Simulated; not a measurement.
# SeBi2O2, a composed functional: a self-consistent calculation at fixed positions

Program: an electronic-structure code (development build), plane waves with its own PAW datasets. The cell is strained, with displaced atoms. It was generated, and needn't be a real material.

## Input

Lengths are in Å, energies in eV and positions fractional. Keys for the starting density, mixing and convergence are left out.

```yaml
crystal:
  lattice:
    - [-0.000641, 3.874233, -0.000132]
    - [3.875735, -0.000641, -0.002295]
    - [1.941149, 1.937003, -6.082743]
  atoms:
    - { symbol: Se, position: [0.998328, 0.988238, 0.012427] }
    - { symbol: Bi, position: [0.340484, 0.353258, 0.269879] }
    - { symbol: Bi, position: [0.621558, 0.670192, 0.680327] }
    - { symbol: O, position: [0.495345, 0.047191, 0.999555] }
    - { symbol: O, position: [0.993564, 0.506998, 0.988479] }
kpoints:
  mp_grid: { grid: [5, 5, 3], shift: [0.0, 0.0, 0.0] }
magnetization:
  spin_polarized: false
scf:
  occupations: { method: tetrahedron }
  lower_state_search: "off"
hamiltonian:
  pseudopotentials: { kind: paw }
  xc: { exchange: r2scan, correlation: pbe }
basis:
  ecutwfc: 500
```

## Result

- Free energy: -31426.7492 eV per cell, -6285.3498 eV per atom (its zero depends on the PAW datasets)
- Valence electrons: 58
- k-points at the start of the run: 38
- Spin: not polarised

Electrons near each atom are the smooth valence density's integral over a sphere (radii in Å: Se 1.40, Bi 1.40, O 0.95). The spheres may overlap, only waves up to 11 Å⁻¹ are summed, and the values aren't ionic charges.

| Atom | Electrons |
|---|---|
| Se 1 | 15.73 |
| Bi 2 | 12.64 |
| Bi 3 | 12.59 |
| O 4 | 5.77 |
| O 5 | 5.76 |

Long-wave Fourier components of the smooth valence density, as the integral over the cell of the density times exp(-iG·r), in electrons:

| h k l | d, Å | Re | Im |
|---|---|---|---|
| 0 0 1 | 6.082 | 18.4 | -1.73 |
| 0 1 1 | 3.694 | -0.44 | -2.63 |
| 1 0 1 | 3.692 | 1.77 | -3.32 |
| 0 1 0 | 3.692 | 1.63 | 0.44 |
| 1 0 0 | 3.691 | 0.20 | -1.22 |
| 0 0 2 | 3.041 | 6.66 | -5.11 |
| 0 1 2 | 2.803 | 22.8 | 0.61 |
| 1 0 2 | 2.801 | 22.5 | 4.91 |
| 1 0 -1 | 2.801 | 23.5 | 0.18 |
| 0 1 -1 | 2.800 | 23.4 | -2.39 |
| 1 -1 0 | 2.740 | 15.8 | 0.33 |
| 1 1 1 | 2.740 | 15.8 | 3.71 |
| 1 -1 -1 | 2.499 | -0.11 | -1.19 |
| 1 1 2 | 2.499 | -0.99 | -1.37 |

This state isn't known to be the ground state.
